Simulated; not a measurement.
# AlTe, r2SCAN: a self-consistent calculation at fixed positions

Program: an electronic-structure code (development build), plane waves with its own PAW datasets. The cell is a known structure type with other elements put in, then strained and with its atoms displaced. It was generated, and needn't be a real material.

## Input

Lengths are in Å, energies in eV and positions fractional. Keys for the starting density, mixing and convergence are left out.

```yaml
crystal:
  lattice:
    - [-0.016141, 3.043781, 2.926612]
    - [3.090232, -0.036159, 2.94663]
    - [3.100788, 3.074355, -0.046714]
  atoms:
    - { symbol: Al, position: [0.973301, 0.001656, 0.115524] }
    - { symbol: Te, position: [0.478788, 0.436654, 0.560799] }
kpoints:
  mp_grid: { grid: [5, 5, 5], shift: [0.5, 0.0, 0.5] }
magnetization:
  spin_polarized: false
scf:
  occupations: { method: cold, width: 0.063 }
  lower_state_search: "off"
hamiltonian:
  pseudopotentials: { kind: paw }
  xc: r2scan
basis:
  ecutwfc: 500
```

## Result

- Free energy: -7535.4981 eV per cell, -3767.7491 eV per atom (its zero depends on the PAW datasets)
- Energy extrapolated to zero smearing: -7535.4980 eV per cell
- Valence electrons: 19
- k-points at the start of the run: 63
- Spin: not polarised

Electrons near each atom are the smooth valence density's integral over a sphere (radii in Å: Al 1.40, Te 1.40). The spheres may overlap, only waves up to 11 Å⁻¹ are summed, and the values aren't ionic charges.

| Atom | Electrons |
|---|---|
| Al 1 | 1.75 |
| Te 2 | 14.13 |

Long-wave Fourier components of the smooth valence density, as its integral over the cell times exp(-iG·r), in electrons:

| h k l | d, Å | Re | Im |
|---|---|---|---|
| 0 0 1 | 3.551 | -9.35 | 3.47 |
| 0 1 0 | 3.534 | -9.06 | -4.15 |
| 1 0 0 | 3.502 | -9.78 | -1.28 |
| 1 1 1 | 3.477 | -9.80 | -1.97 |
| 0 1 1 | 3.103 | 10.0 | -0.15 |
| 1 0 1 | 3.077 | 9.71 | -2.61 |
| 1 1 0 | 2.959 | 8.38 | 4.77 |
| 1 -1 0 | 2.187 | 6.38 | -1.75 |
| 1 1 2 | 2.183 | 6.45 | -1.49 |
| 0 1 -1 | 2.157 | 4.62 | 4.57 |
| 1 0 -1 | 2.151 | 5.62 | 3.15 |
| 1 2 1 | 2.132 | 5.43 | 3.39 |
| 2 1 1 | 2.110 | 6.04 | 1.79 |
| 0 1 2 | 1.869 | -5.01 | 2.11 |

This state isn't known to be the ground state.
